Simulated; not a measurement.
# TeRb2Cl6, r2SCAN: a self-consistent calculation at fixed positions

Program: an electronic-structure code (development build), plane waves with its own PAW datasets. The cell is strained, with displaced atoms. It was generated, and needn't be a real material.

## Input

Lengths are in Å, energies in eV and positions fractional. Keys for the starting density, mixing and convergence are left out.

```yaml
crystal:
  lattice:
    - [0.15891, 5.029612, 5.007297]
    - [5.00099, 0.183629, 4.982578]
    - [5.085568, 5.089472, 0.09905]
  atoms:
    - { symbol: Te, position: [0.006222, 0.004457, 0.002261] }
    - { symbol: Rb, position: [0.24548, 0.25279, 0.228454] }
    - { symbol: Rb, position: [0.731344, 0.716584, 0.788886] }
    - { symbol: Cl, position: [0.762126, 0.230353, 0.252612] }
    - { symbol: Cl, position: [0.211334, 0.739633, 0.28069] }
    - { symbol: Cl, position: [0.272262, 0.765124, 0.750947] }
    - { symbol: Cl, position: [0.747618, 0.236183, 0.755625] }
    - { symbol: Cl, position: [0.225873, 0.254564, 0.729619] }
    - { symbol: Cl, position: [0.747837, 0.720495, 0.23301] }
kpoints:
  mp_grid: { grid: [3, 3, 3], shift: [0.5, 0.5, 0.0] }
magnetization:
  spin_polarized: false
scf:
  occupations: { method: fermi_dirac }
  lower_state_search: "off"
hamiltonian:
  pseudopotentials: { kind: paw }
  xc: r2scan
basis:
  ecutwfc: 500
```

## Result

- Free energy: -20064.3022 eV per cell, -2229.3669 eV per atom (its zero depends on the PAW datasets)
- Energy extrapolated to zero smearing: -20064.3022 eV per cell
- Valence electrons: 76
- k-points at the start of the run: 14
- Spin: not polarised

Electrons near each atom are the smooth valence density's integral over a sphere (radii in Å: Te 1.40, Rb 1.40, Cl 1.28). The spheres may overlap, only waves up to 11 Å⁻¹ are summed, and the values aren't ionic charges.

| Atom | Electrons |
|---|---|
| Te 1 | 14.09 |
| Rb 2 | 7.45 |
| Rb 3 | 7.46 |
| Cl 4 | 6.30 |
| Cl 5 | 6.27 |
| Cl 6 | 6.28 |
| Cl 7 | 6.24 |
| Cl 8 | 6.29 |
| Cl 9 | 6.21 |

Long-wave Fourier components of the smooth valence density, as the integral over the cell of the density times exp(-iG·r), in electrons:

| h k l | d, Å | Re | Im |
|---|---|---|---|
| 1 1 1 | 5.895 | 14.4 | -1.13 |
| 0 0 1 | 5.741 | 14.7 | -0.29 |
| 1 0 0 | 5.650 | 14.2 | -0.11 |
| 0 1 0 | 5.612 | 11.7 | -0.44 |
| 1 0 1 | 4.962 | 10.4 | -0.19 |
| 0 1 1 | 4.959 | 10.4 | 0.63 |
| 1 1 0 | 4.944 | 10.6 | -3.55 |
| 1 1 2 | 3.596 | 11.0 | 4.16 |
| 2 1 1 | 3.546 | 12.1 | -6.08 |
| 1 2 1 | 3.526 | 12.2 | 0.14 |
| 1 0 -1 | 3.477 | 10.9 | 4.07 |
| 0 1 -1 | 3.460 | 11.1 | 0.21 |
| 1 -1 0 | 3.425 | 11.5 | 0.26 |
| 2 1 2 | 3.057 | 11.8 | -1.19 |

This state isn't known to be the ground state.
